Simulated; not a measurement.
# B2La2Ru2Ni2, r2SCAN0: a self-consistent calculation at fixed positions

Program: an electronic-structure code (development build), plane waves with its own PAW datasets. The cell is a known structure type with other elements put in, at an estimated volume. It was generated, and needn't be a real material.

## Input

Lengths are in Å, energies in eV and positions fractional. Keys for the starting density, mixing and convergence are left out.

```yaml
crystal:
  lattice:
    - [3.860221, 0.0, 0.0]
    - [0.0, 3.860221, 0.0]
    - [0.0, 0.0, 7.906725]
  atoms:
    - { symbol: B, position: [0.75, 0.75, 0.44] }
    - { symbol: B, position: [0.25, 0.25, 0.56] }
    - { symbol: La, position: [0.25, 0.25, 0.17] }
    - { symbol: La, position: [0.75, 0.75, 0.83] }
    - { symbol: Ru, position: [0.75, 0.75, 0.18] }
    - { symbol: Ru, position: [0.25, 0.25, 0.82] }
    - { symbol: Ni, position: [0.75, 0.25, 0.5] }
    - { symbol: Ni, position: [0.25, 0.75, 0.5] }
kpoints:
  mp_grid: { grid: [3, 3, 1], shift: [0, 0, 0] }
magnetization:
  spin_polarized: false
scf:
  occupations: { method: fermi_dirac, width: 0.0153 }
hamiltonian:
  pseudopotentials: { kind: paw }
  xc: r2scan0
basis:
  ecutwfc: 500
```

## Result

The hybrid ran on the mesh above. Its free energy and density were then corrected to a 5×5×3 mesh, by adding the change that an r2SCAN run showed between the two meshes.

- Free energy: -36304.2711 eV per cell, -4538.0339 eV per atom (its zero depends on the PAW datasets)
- Valence electrons: 96
- k-points at the start of the run: 3
- Spin: not polarised

Electrons near each atom are the smooth valence density's integral over a sphere (radii in Å: B 1.15, La 1.40, Ru 1.40, Ni 1.38). The spheres may overlap, only waves up to 11 Å⁻¹ are summed, and the values aren't ionic charges.

| Atom | Electrons |
|---|---|
| B 1 | 3.12 |
| B 2 | 3.12 |
| La 3 | 8.50 |
| La 4 | 8.50 |
| Ru 5 | 15.67 |
| Ru 6 | 15.67 |
| Ni 7 | 18.36 |
| Ni 8 | 18.36 |

Long-wave Fourier components of the smooth valence density, as its integral over the cell times exp(-iG·r), in electrons:

| h k l | d, Å | Re | Im |
|---|---|---|---|
| 0 0 1 | 7.907 | -17.8 | 0.00 |
| 0 0 2 | 3.953 | 11.6 | 0.00 |
| 0 1 1 | 3.469 | 12.4 | 0.00 |
| 0 1 -1 | 3.469 | -12.4 | 0.00 |
| 1 0 1 | 3.469 | 12.4 | 0.00 |
| 1 0 -1 | 3.469 | -12.4 | 0.00 |
| 0 1 2 | 2.762 | 6.51 | 0.00 |
| 0 1 -2 | 2.762 | -6.51 | 0.00 |
| 1 0 2 | 2.762 | 6.51 | 0.00 |
| 1 0 -2 | 2.762 | -6.51 | 0.00 |
| 1 1 0 | 2.730 | -0.56 | 0.00 |
| 1 -1 0 | 2.730 | 0.56 | 0.00 |
| 0 0 3 | 2.636 | -49.4 | 0.00 |
| 1 1 1 | 2.580 | -33.3 | 0.00 |

This state isn't known to be the ground state.
